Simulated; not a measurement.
# Ag2Ge2Ca, PBE: a self-consistent calculation at fixed positions

Program: an electronic-structure code (development build), plane waves with its own PAW datasets. The cell matches entry 7209366 of the Crystallography Open Database, at 1.000 times its volume per atom.

## Input

Lengths are in Å, energies in eV and positions fractional. Keys for the starting density, mixing and convergence are left out.

```yaml
crystal:
  lattice:
    - [0.0, 4.330545, 0.0]
    - [4.330545, 0.0, 0.0]
    - [2.165272, 2.165272, -5.465688]
  atoms:
    - { symbol: Ag, position: [0.75, 0.25, 0.5] }
    - { symbol: Ag, position: [0.25, 0.75, 0.5] }
    - { symbol: Ge, position: [0.389, 0.389, 0.222] }
    - { symbol: Ge, position: [0.611, 0.611, 0.778] }
    - { symbol: Ca, position: [0.0, 0.0, 0.0] }
kpoints:
  mp_grid: { grid: [5, 5, 4], shift: [0.0, 0.0, 0.5] }
magnetization:
  spin_polarized: false
scf:
  occupations: { method: fermi_dirac }
  lower_state_search: "off"
hamiltonian:
  pseudopotentials: { kind: paw }
  xc: pbe
basis:
  ecutwfc: 420
```

## Result

- Free energy: -25589.4687 eV per cell, -5117.8937 eV per atom (its zero depends on the PAW datasets)
- Energy extrapolated to zero smearing: -25589.4462 eV per cell
- Valence electrons: 76
- k-points at the start of the run: 30
- Spin: not polarised

Electrons near each atom are the smooth valence density's integral over a sphere (radii in Å: Ag 1.40, Ge 1.40, Ca 1.40). The spheres may overlap, only waves up to 11 Å⁻¹ are summed, and the values aren't ionic charges.

| Atom | Electrons |
|---|---|
| Ag 1 | 18.15 |
| Ag 2 | 18.15 |
| Ge 3 | 13.05 |
| Ge 4 | 13.05 |
| Ca 5 | 8.40 |

Long-wave Fourier components of the smooth valence density, as its integral over the cell times exp(-iG·r), in electrons:

| h k l | d, Å | Re | Im |
|---|---|---|---|
| 0 0 1 | 5.466 | -20.9 | 0.00 |
| 0 1 0 | 4.026 | -10.3 | 0.00 |
| 0 1 1 | 4.026 | -10.3 | 0.00 |
| 1 0 0 | 4.026 | -10.3 | 0.00 |
| 1 0 1 | 4.026 | -10.3 | 0.00 |
| 1 1 1 | 3.062 | -0.43 | 0.00 |
| 1 -1 0 | 3.062 | -0.43 | 0.00 |
| 0 1 -1 | 2.788 | 14.4 | 0.00 |
| 1 0 -1 | 2.788 | 14.4 | 0.00 |
| 0 1 2 | 2.788 | 14.4 | 0.00 |
| 1 0 2 | 2.788 | 14.4 | 0.00 |
| 0 0 2 | 2.733 | 11.4 | 0.00 |
| 1 1 0 | 2.671 | 31.2 | 0.00 |
| 1 1 2 | 2.671 | 31.2 | 0.00 |

This state isn't known to be the ground state.
